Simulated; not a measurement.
# Ce2Ge2H2Co2, PBE: a self-consistent calculation at fixed positions

Program: an electronic-structure code (development build), plane waves with its own PAW datasets. The cell is a crystal's, with a point defect. It was generated, and needn't be a real material.

## Input

Lengths are in Å, energies in eV and positions fractional. Keys for the starting density, mixing and convergence are left out.

```yaml
crystal:
  lattice:
    - [4.002687, 0.001851, 0.009019]
    - [0.001851, 3.996284, 0.003167]
    - [0.017267, 0.006063, 7.644519]
  atoms:
    - { symbol: Ce, position: [0.267487, 0.273864, 0.664841] }
    - { symbol: Ge, position: [0.720011, 0.735719, 0.329805] }
    - { symbol: H, position: [0.233338, 0.749651, 0.508182] }
    - { symbol: H, position: [0.748095, 0.250764, 0.513612] }
    - { symbol: Ge, position: [0.218558, 0.242979, 0.158099] }
    - { symbol: Ce, position: [0.733806, 0.714785, 0.819858] }
    - { symbol: Co, position: [0.750269, 0.257219, 0.989678] }
    - { symbol: Co, position: [0.297328, 0.774053, 0.991323] }
kpoints:
  mp_grid: { grid: [5, 5, 3], shift: [0.0, 0.0, 0.5] }
magnetization:
  spin_polarized: false
scf:
  occupations: { method: fermi_dirac }
  lower_state_search: "off"
hamiltonian:
  pseudopotentials: { kind: paw }
  xc: pbe
basis:
  ecutwfc: 420
```

## Result

- Free energy: -32024.0743 eV per cell, -4003.0093 eV per atom (its zero depends on the PAW datasets)
- Energy extrapolated to zero smearing: -32023.9244 eV per cell
- Valence electrons: 88
- k-points at the start of the run: 38
- Spin: not polarised

Electrons near each atom are the smooth valence density's integral over a sphere (radii in Å: Ce 1.40, Ge 1.40, H 0.66, Co 1.39). The spheres may overlap, only waves up to 11 Å⁻¹ are summed, and the values aren't ionic charges.

| Atom | Electrons |
|---|---|
| Ce 1 | 9.57 |
| Ge 2 | 12.41 |
| H 3 | 0.62 |
| H 4 | 0.63 |
| Ge 5 | 13.09 |
| Ce 6 | 10.28 |
| Co 7 | 17.26 |
| Co 8 | 17.28 |

Long-wave Fourier components of the smooth valence density, as its integral over the cell times exp(-iG·r), in electrons:

| h k l | d, Å | Re | Im |
|---|---|---|---|
| 0 0 1 | 7.644 | 30.4 | -2.28 |
| 1 0 0 | 4.003 | -5.44 | 0.66 |
| 0 1 0 | 3.996 | -1.57 | -0.28 |
| 0 0 2 | 3.822 | 11.9 | 1.80 |
| 1 0 1 | 3.553 | -2.09 | -5.89 |
| 0 1 1 | 3.544 | 2.29 | -6.97 |
| 1 0 -1 | 3.539 | -1.75 | -3.13 |
| 0 1 -1 | 3.539 | 1.79 | -3.99 |
| 1 1 0 | 2.829 | -1.10 | -10.9 |
| 1 -1 0 | 2.827 | 0.82 | 3.20 |
| 1 0 2 | 2.771 | -25.3 | -4.70 |
| 0 1 2 | 2.764 | -19.8 | -2.88 |
| 0 1 -2 | 2.760 | 24.6 | -0.74 |
| 1 0 -2 | 2.758 | 19.7 | 2.17 |

This state isn't known to be the ground state.
